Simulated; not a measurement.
# Ni2Cl4, r2SCAN +U: a self-consistent calculation at fixed positions

Program: an electronic-structure code (development build), plane waves with its own PAW datasets. The cell is a slab in vacuum. It was generated, and needn't be a real material.

## Input

Lengths are in Å, energies in eV and positions fractional. Keys for the starting density, mixing and convergence are left out.

```yaml
crystal:
  lattice:
    - [6.000115, 0.0, 0.0]
    - [-1.033608, -3.355321, 0.0]
    - [0.0, 0.0, 17.495778]
  atoms:
    - { symbol: Ni, position: [0.970247, 0.275704, 0.096874], spin: 2.0 }
    - { symbol: Ni, position: [0.849332, 0.628625, 0.255486], spin: -2.0 }
    - { symbol: Cl, position: [0.685797, 0.658132, 0.115439], spin: 0.0 }
    - { symbol: Cl, position: [0.620381, 0.085247, 0.317452], spin: 0.0 }
    - { symbol: Cl, position: [0.245873, 0.927805, 0.051949], spin: 0.0 }
    - { symbol: Cl, position: [0.244865, 0.291848, 0.216738], spin: 0.0 }
kpoints:
  mp_grid: { grid: [3, 5, 1], shift: [0.0, 0.0, 0.0] }
magnetization:
  spin_polarized: true
scf:
  occupations: { method: fermi_dirac }
hamiltonian:
  pseudopotentials: { kind: paw }
  xc: r2scan
  hubbard:
    projectors: all-electron-ortho-atomic
    sites: [{ species: Ni, l: d, u_eff: 1.22 }]
basis:
  ecutwfc: 500
```

## Result

- Free energy: -16027.4561 eV per cell, -2671.2427 eV per atom (its zero depends on the PAW datasets)
- Energy extrapolated to zero smearing: -16027.4543 eV per cell
- Valence electrons: 64
- k-points at the start of the run: 8
- Spin: collinear
- Total spin moment of the cell: about 0.0 μB

Electrons near each atom are the smooth valence density's integral over a sphere (radii in Å: Ni 1.38, Cl 1.28). The spheres may overlap, only waves up to 11 Å⁻¹ are summed, and the values aren't ionic charges. The spin moments are the program's own, from other spheres that don't overlap.

| Atom | Electrons | Spin moment, μB |
|---|---|---|
| Ni 1 | 16.95 | 1.64 |
| Ni 2 | 16.75 | -1.66 |
| Cl 3 | 6.21 | 0.03 |
| Cl 4 | 6.18 | -0.10 |
| Cl 5 | 6.19 | 0.12 |
| Cl 6 | 6.11 | -0.01 |

Long-wave Fourier components of the smooth valence density, as its integral over the cell times exp(-iG·r), in electrons:

| h k l | d, Å | Re | Im |
|---|---|---|---|
| 0 0 1 | 17.496 | 24.2 | -47.6 |
| 0 0 2 | 8.748 | -15.4 | -23.1 |
| 0 0 3 | 5.832 | -0.40 | -2.75 |
| 1 0 0 | 5.734 | 19.2 | 13.7 |
| 1 0 1 | 5.449 | 27.2 | -15.8 |
| 1 0 -1 | 5.449 | -1.40 | 10.9 |
| 1 0 2 | 4.796 | -3.01 | -27.8 |
| 1 0 -2 | 4.796 | 0.04 | 1.97 |
| 0 0 4 | 4.374 | 2.68 | -19.3 |
| 1 0 3 | 4.089 | -12.0 | -3.79 |
| 1 0 -3 | 4.089 | 1.64 | 6.39 |
| 0 0 5 | 3.499 | -20.6 | -17.6 |
| 1 0 4 | 3.478 | 5.73 | -5.48 |
| 1 0 -4 | 3.478 | -6.53 | 8.19 |

This state isn't known to be the ground state.
